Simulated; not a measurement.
# LiMn3N, revPBE: a self-consistent calculation at fixed positions

Program: an electronic-structure code (development build), plane waves with its own PAW datasets. The cell is a known structure type with other elements put in, at an estimated volume. It was generated, and needn't be a real material.

## Input

Lengths are in Å, energies in eV and positions fractional. Keys for the starting density, mixing and convergence are left out.

```yaml
crystal:
  lattice:
    - [3.787773, 0.0, 0.0]
    - [0.0, 3.787773, 0.0]
    - [0.0, 0.0, 3.787773]
  atoms:
    - { symbol: Li, position: [0.0, 0.0, 0.0] }
    - { symbol: Mn, position: [0.0, 0.5, 0.5] }
    - { symbol: Mn, position: [0.5, 0.0, 0.5] }
    - { symbol: Mn, position: [0.5, 0.5, 0.0] }
    - { symbol: "N", position: [0.5, 0.5, 0.5] }
kpoints:
  mp_grid: { grid: [5, 5, 5], shift: [0.0, 0.0, 0.0] }
magnetization:
  spin_polarized: false
scf:
  occupations: { method: fermi_dirac }
  lower_state_search: "off"
hamiltonian:
  pseudopotentials: { kind: paw }
  xc: revpbe
basis:
  ecutwfc: 420
```

## Result

- Free energy: -12296.5932 eV per cell, -2459.3186 eV per atom (its zero depends on the PAW datasets)
- Energy extrapolated to zero smearing: -12296.4535 eV per cell
- Valence electrons: 53
- k-points at the start of the run: 10
- Spin: not polarised

Electrons near each atom are the smooth valence density's integral over a sphere (radii in Å: Li 1.40, Mn 1.40, N 1.02). The spheres may overlap, only waves up to 11 Å⁻¹ are summed, and the values aren't ionic charges.

| Atom | Electrons |
|---|---|
| Li 1 | 3.23 |
| Mn 2 | 15.15 |
| Mn 3 | 15.15 |
| Mn 4 | 15.15 |
| N 5 | 5.33 |

Long-wave Fourier components of the smooth valence density, as its integral over the cell times exp(-iG·r), in electrons:

| h k l | d, Å | Re | Im |
|---|---|---|---|
| 0 0 1 | 3.788 | -13.3 | 0.00 |
| 0 1 0 | 3.788 | -13.3 | 0.00 |
| 1 0 0 | 3.788 | -13.3 | 0.00 |
| 0 1 1 | 2.678 | -4.86 | 0.00 |
| 0 1 -1 | 2.678 | -4.86 | 0.00 |
| 1 0 1 | 2.678 | -4.86 | 0.00 |
| 1 0 -1 | 2.678 | -4.86 | 0.00 |
| 1 1 0 | 2.678 | -4.86 | 0.00 |
| 1 -1 0 | 2.678 | -4.86 | 0.00 |
| 1 1 1 | 2.187 | 23.6 | 0.00 |
| 1 1 -1 | 2.187 | 23.6 | 0.00 |
| 1 -1 1 | 2.187 | 23.6 | 0.00 |
| 1 -1 -1 | 2.187 | 23.6 | 0.00 |
| 0 0 2 | 1.894 | 24.5 | 0.00 |

This state isn't known to be the ground state.
